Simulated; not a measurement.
# O4Au2Rb2Sc4, r2SCAN: a self-consistent calculation at fixed positions

Program: an electronic-structure code (development build), plane waves with its own PAW datasets. The cell is a known structure type with other elements put in, then strained and with its atoms displaced. It was generated, and needn't be a real material.

## Input

Lengths are in Å, energies in eV and positions fractional. Keys for the starting density, mixing and convergence are left out.

```yaml
crystal:
  lattice:
    - [9.785116, 0.048878, -0.10462]
    - [0.027524, 5.556972, -0.012967]
    - [-0.043064, -0.009478, 3.941355]
  atoms:
    - { symbol: O, position: [0.6364, 0.271532, 0.493849] }
    - { symbol: O, position: [0.340728, 0.728604, 0.52468] }
    - { symbol: O, position: [0.140187, 0.235748, 0.991387] }
    - { symbol: O, position: [0.840904, 0.771015, 0.990551] }
    - { symbol: Au, position: [0.506008, 0.509611, 0.5096] }
    - { symbol: Au, position: [0.994031, 0.011696, 0.982933] }
    - { symbol: Rb, position: [0.50408, 0.979398, 0.956753] }
    - { symbol: Rb, position: [0.012035, 0.456727, 0.529261] }
    - { symbol: Sc, position: [0.711389, 0.448334, 0.974943] }
    - { symbol: Sc, position: [0.241262, 0.584041, 0.033173] }
    - { symbol: Sc, position: [0.235872, 0.092316, 0.576995] }
    - { symbol: Sc, position: [0.750392, 0.923917, 0.485874] }
kpoints:
  mp_grid: { grid: [2, 3, 5], shift: [0.0, 0.5, 0.0] }
magnetization:
  spin_polarized: false
scf:
  occupations: { method: fermi_dirac }
  lower_state_search: "off"
hamiltonian:
  pseudopotentials: { kind: paw }
  xc: r2scan
basis:
  ecutwfc: 500
```

## Result

- Free energy: -43721.2690 eV per cell, -3643.4391 eV per atom (its zero depends on the PAW datasets)
- Energy extrapolated to zero smearing: -43721.1270 eV per cell
- Valence electrons: 124
- k-points at the start of the run: 16
- Spin: not polarised

Electrons near each atom are the smooth valence density's integral over a sphere (radii in Å: O 0.95, Au 1.40, Rb 1.40, Sc 1.40). The spheres may overlap, only waves up to 11 Å⁻¹ are summed, and the values aren't ionic charges.

| Atom | Electrons |
|---|---|
| O 1 | 5.82 |
| O 2 | 5.69 |
| O 3 | 5.81 |
| O 4 | 5.69 |
| Au 5 | 18.38 |
| Au 6 | 18.19 |
| Rb 7 | 7.61 |
| Rb 8 | 7.63 |
| Sc 9 | 9.57 |
| Sc 10 | 9.51 |
| Sc 11 | 9.63 |
| Sc 12 | 9.50 |

Long-wave Fourier components of the smooth valence density, as its integral over the cell times exp(-iG·r), in electrons:

| h k l | d, Å | Re | Im |
|---|---|---|---|
| 1 0 0 | 9.783 | -1.08 | 0.60 |
| 0 1 0 | 5.557 | -0.88 | -0.33 |
| 2 0 0 | 4.891 | 4.67 | -8.50 |
| 1 1 0 | 4.852 | 20.7 | -3.20 |
| 1 -1 0 | 4.811 | 24.5 | 4.97 |
| 0 0 1 | 3.941 | 0.52 | 8.61 |
| 2 1 0 | 3.690 | -19.5 | 1.32 |
| 1 0 -1 | 3.683 | 24.6 | 0.10 |
| 2 -1 0 | 3.654 | 19.6 | 9.85 |
| 1 0 1 | 3.628 | 28.7 | 0.49 |
| 3 0 0 | 3.261 | 1.29 | 3.91 |
| 0 1 -1 | 3.221 | 10.3 | -1.83 |
| 0 1 1 | 3.208 | 14.7 | 4.67 |
| 2 0 -1 | 3.102 | -0.40 | -1.80 |

This state isn't known to be the ground state.
